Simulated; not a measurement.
# F8Sc2Li2, a composed functional: a self-consistent calculation at fixed positions

Program: an electronic-structure code (development build), plane waves with its own PAW datasets. The cell matches entry 1535796 of the Crystallography Open Database, at 1.042 times its volume per atom.

## Input

Lengths are in Å, energies in eV and positions fractional. Keys for the starting density, mixing and convergence are left out.

```yaml
crystal:
  lattice:
    - [0.0, 5.048905, 0.0]
    - [5.048905, 0.0, 0.0]
    - [2.524452, 2.524452, -5.106585]
  atoms:
    - { symbol: F, position: [0.119, 0.3324, 0.914] }
    - { symbol: F, position: [0.8324, 0.967, 0.414] }
    - { symbol: F, position: [0.467, 0.7536, 0.914] }
    - { symbol: F, position: [0.2536, 0.619, 0.414] }
    - { symbol: F, position: [0.881, 0.6676, 0.086] }
    - { symbol: F, position: [0.1676, 0.033, 0.586] }
    - { symbol: F, position: [0.533, 0.2464, 0.086] }
    - { symbol: F, position: [0.7464, 0.381, 0.586] }
    - { symbol: Sc, position: [0.875, 0.625, 0.75] }
    - { symbol: Sc, position: [0.125, 0.375, 0.25] }
    - { symbol: Li, position: [0.375, 0.125, 0.75] }
    - { symbol: Li, position: [0.625, 0.875, 0.25] }
kpoints:
  mp_grid: { grid: [4, 4, 4], shift: [0.0, 0.0, 0.0] }
magnetization:
  spin_polarized: false
scf:
  occupations: { method: fermi_dirac }
  lower_state_search: "off"
hamiltonian:
  pseudopotentials: { kind: paw }
  xc: { exchange: r2scan, correlation: pbe }
basis:
  ecutwfc: 500
```

## Result

- Free energy: -11193.0872 eV per cell, -932.7573 eV per atom (its zero depends on the PAW datasets)
- Energy extrapolated to zero smearing: -11193.0872 eV per cell
- Valence electrons: 84
- k-points at the start of the run: 14
- Spin: not polarised

Electrons near each atom are the smooth valence density's integral over a sphere (radii in Å: F 0.96, Sc 1.40, Li 1.40). The spheres may overlap, only waves up to 11 Å⁻¹ are summed, and the values aren't ionic charges.

| Atom | Electrons |
|---|---|
| F 1 | 6.79 |
| F 2 | 6.79 |
| F 3 | 6.79 |
| F 4 | 6.79 |
| F 5 | 6.79 |
| F 6 | 6.79 |
| F 7 | 6.79 |
| F 8 | 6.79 |
| Sc 9 | 9.59 |
| Sc 10 | 9.59 |
| Li 11 | 3.72 |
| Li 12 | 3.72 |

Long-wave Fourier components of the smooth valence density, as its integral over the cell times exp(-iG·r), in electrons:

| h k l | d, Å | Re | Im |
|---|---|---|---|
| 0 1 0 | 4.526 | -11.0 | 0.00 |
| 0 1 1 | 4.526 | -11.0 | 0.00 |
| 1 0 0 | 4.526 | 11.0 | 0.00 |
| 1 0 1 | 4.526 | -11.0 | 0.00 |
| 1 1 0 | 2.926 | -13.2 | 0.00 |
| 1 1 2 | 2.926 | 13.2 | 0.00 |
| 1 -1 1 | 2.926 | 13.2 | 0.00 |
| 1 -1 -1 | 2.926 | -13.2 | 0.00 |
| 0 1 2 | 2.823 | -5.06 | 0.00 |
| 0 1 -1 | 2.823 | -5.06 | 0.00 |
| 1 0 2 | 2.823 | 5.06 | 0.00 |
| 1 0 -1 | 2.823 | -5.06 | 0.00 |
| 0 0 2 | 2.553 | 4.75 | 0.00 |
| 0 2 1 | 2.525 | -15.0 | 0.00 |

This state isn't known to be the ground state.
